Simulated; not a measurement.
# F4Cu2, a composed functional: a self-consistent calculation at fixed positions

Program: an electronic-structure code (development build), plane waves with its own PAW datasets. The cell is a known structure type with other elements put in, at an estimated volume. It was generated, and needn't be a real material.

## Input

Lengths are in Å, energies in eV and positions fractional. Keys for the starting density, mixing and convergence are left out.

```yaml
crystal:
  lattice:
    - [4.75667302, 0.0, 0.0]
    - [0.0, 4.75667302, 0.0]
    - [0.0, 0.0, 3.15454291]
  atoms:
    - { symbol: F, position: [0.30369, 0.30369, 0.0], spin: 0.0 }
    - { symbol: F, position: [0.19631, 0.80369, 0.5], spin: 0.0 }
    - { symbol: F, position: [0.69631, 0.69631, 0.0], spin: 0.0 }
    - { symbol: F, position: [0.80369, 0.19631, 0.5], spin: 0.0 }
    - { symbol: Cu, position: [0.0, 0.0, 0.0], spin: 1.0 }
    - { symbol: Cu, position: [0.5, 0.5, 0.5], spin: -1.0 }
kpoints:
  mp_grid: { grid: [4, 4, 6], shift: [0, 0, 0] }
magnetization:
  spin_polarized: true
scf:
  occupations: { method: fermi_dirac }
hamiltonian:
  pseudopotentials: { kind: paw }
  xc:
    exchange: pbe
    correlation: pbe
    exx: { coeff: 0.379, omega: 0.136 }
basis:
  ecutwfc: 420
```

## Result

- Free energy: -16479.8989 eV per cell, -2746.6498 eV per atom (its zero depends on the PAW datasets)
- Energy extrapolated to zero smearing: -16479.8989 eV per cell
- Valence electrons: 66
- k-points at the start of the run: 28
- Spin: collinear
- Total spin moment of the cell: about 0.0 μB

Electrons near each atom are the smooth valence density's integral over a sphere (radii in Å: F 0.96, Cu 1.40). The spheres may overlap, only waves up to 11 Å⁻¹ are summed, and the values aren't ionic charges. The spin moments are the program's own, from other spheres that don't overlap.

| Atom | Electrons | Spin moment, μB |
|---|---|---|
| F 1 | 6.80 | 0.02 |
| F 2 | 6.80 | -0.02 |
| F 3 | 6.80 | 0.02 |
| F 4 | 6.80 | -0.02 |
| Cu 5 | 18.38 | 0.90 |
| Cu 6 | 18.38 | -0.90 |

Long-wave Fourier components of the smooth valence density, as its integral over the cell times exp(-iG·r), in electrons:

| h k l | d, Å | Re | Im |
|---|---|---|---|
| 1 1 0 | 3.364 | 32.5 | 0.00 |
| 1 -1 0 | 3.364 | 32.5 | 0.00 |
| 0 1 1 | 2.629 | 20.2 | 0.00 |
| 0 1 -1 | 2.629 | 20.2 | 0.00 |
| 1 0 1 | 2.629 | 20.2 | 0.00 |
| 1 0 -1 | 2.629 | 20.2 | 0.00 |
| 0 2 0 | 2.378 | 10.9 | 0.00 |
| 2 0 0 | 2.378 | 10.9 | 0.00 |
| 1 1 1 | 2.301 | -16.3 | 0.00 |
| 1 1 -1 | 2.301 | -16.3 | 0.00 |
| 1 -1 1 | 2.301 | 16.3 | 0.00 |
| 1 -1 -1 | 2.301 | 16.3 | 0.00 |
| 1 2 0 | 2.127 | 10.3 | 0.00 |
| 1 -2 0 | 2.127 | -10.3 | 0.00 |

This state isn't known to be the ground state.
